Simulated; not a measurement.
# Pd6Lu2B2, r2SCAN with spin-orbit coupling: a self-consistent calculation at fixed positions

Program: an electronic-structure code (development build), plane waves with its own PAW datasets. The cell is strained, with displaced atoms. It was generated, and needn't be a real material.

## Input

Lengths are in Å, energies in eV and positions fractional. Keys for the starting density, mixing and convergence are left out.

```yaml
crystal:
  lattice:
    - [8.542804, -0.334564, -0.072304]
    - [-0.167282, 4.197863, 0.076778]
    - [-0.036152, 0.076778, 4.116275]
  atoms:
    - { symbol: Pd, position: [0.992573, 0.446825, 0.520367] }
    - { symbol: Pd, position: [0.523106, 0.511926, 0.494347] }
    - { symbol: Pd, position: [0.252105, 0.978776, 0.490187] }
    - { symbol: Pd, position: [0.759325, 0.00819, 0.522421] }
    - { symbol: Pd, position: [0.245261, 0.564876, 0.994683] }
    - { symbol: Pd, position: [0.725989, 0.517339, 0.95823] }
    - { symbol: Lu, position: [0.019568, 0.003389, 0.974745] }
    - { symbol: Lu, position: [0.503591, 0.03742, 0.96788] }
    - { symbol: B, position: [0.236401, 0.456134, 0.494906] }
    - { symbol: B, position: [0.738872, 0.496267, 0.540093] }
kpoints:
  mp_grid: { grid: [2, 4, 5], shift: [0.0, 0.0, 0.5] }
magnetization:
  noncollinear: true
  spin_orbit: true
scf:
  occupations: { method: fermi_dirac }
hamiltonian:
  pseudopotentials: { kind: paw_fr }
  xc: r2scan
basis:
  ecutwfc: 500
```

## Result

- Free energy: -71625.6832 eV per cell, -7162.5683 eV per atom (its zero depends on the PAW datasets)
- Energy extrapolated to zero smearing: -71625.6043 eV per cell
- Valence electrons: 164
- k-points at the start of the run: 22
- Spin: spinor wavefunctions, with every site's spin moment under 0.01 μB

Electrons near each atom are the smooth valence density's integral over a sphere (radii in Å: Pd 1.40, Lu 1.40, B 1.15). The spheres may overlap, only waves up to 11 Å⁻¹ are summed, and the values aren't ionic charges.

| Atom | Electrons |
|---|---|
| Pd 1 | 17.66 |
| Pd 2 | 17.77 |
| Pd 3 | 17.69 |
| Pd 4 | 17.68 |
| Pd 5 | 17.68 |
| Pd 6 | 17.93 |
| Lu 7 | 22.92 |
| Lu 8 | 22.93 |
| B 9 | 3.18 |
| B 10 | 4.08 |

Long-wave Fourier components of the smooth valence density, as its integral over the cell times exp(-iG·r), in electrons:

| h k l | d, Å | Re | Im |
|---|---|---|---|
| 1 0 0 | 8.522 | -1.24 | 0.67 |
| 2 0 0 | 4.261 | 7.17 | -12.4 |
| 0 1 0 | 4.186 | 9.15 | -1.00 |
| 0 0 1 | 4.114 | 6.87 | 14.2 |
| 1 -1 0 | 3.880 | -2.91 | -3.85 |
| 1 0 -1 | 3.727 | 3.77 | -5.86 |
| 1 0 1 | 3.683 | -8.20 | -3.97 |
| 1 1 0 | 3.646 | 9.16 | -6.82 |
| 2 -1 0 | 3.111 | 11.6 | 17.8 |
| 0 1 1 | 2.988 | 14.5 | 6.28 |
| 2 0 -1 | 2.982 | 12.4 | -10.5 |
| 2 0 1 | 2.938 | 15.0 | -5.17 |
| 0 1 -1 | 2.883 | 12.1 | 1.57 |
| 1 -1 -1 | 2.881 | -2.02 | -6.13 |

This state isn't known to be the ground state.
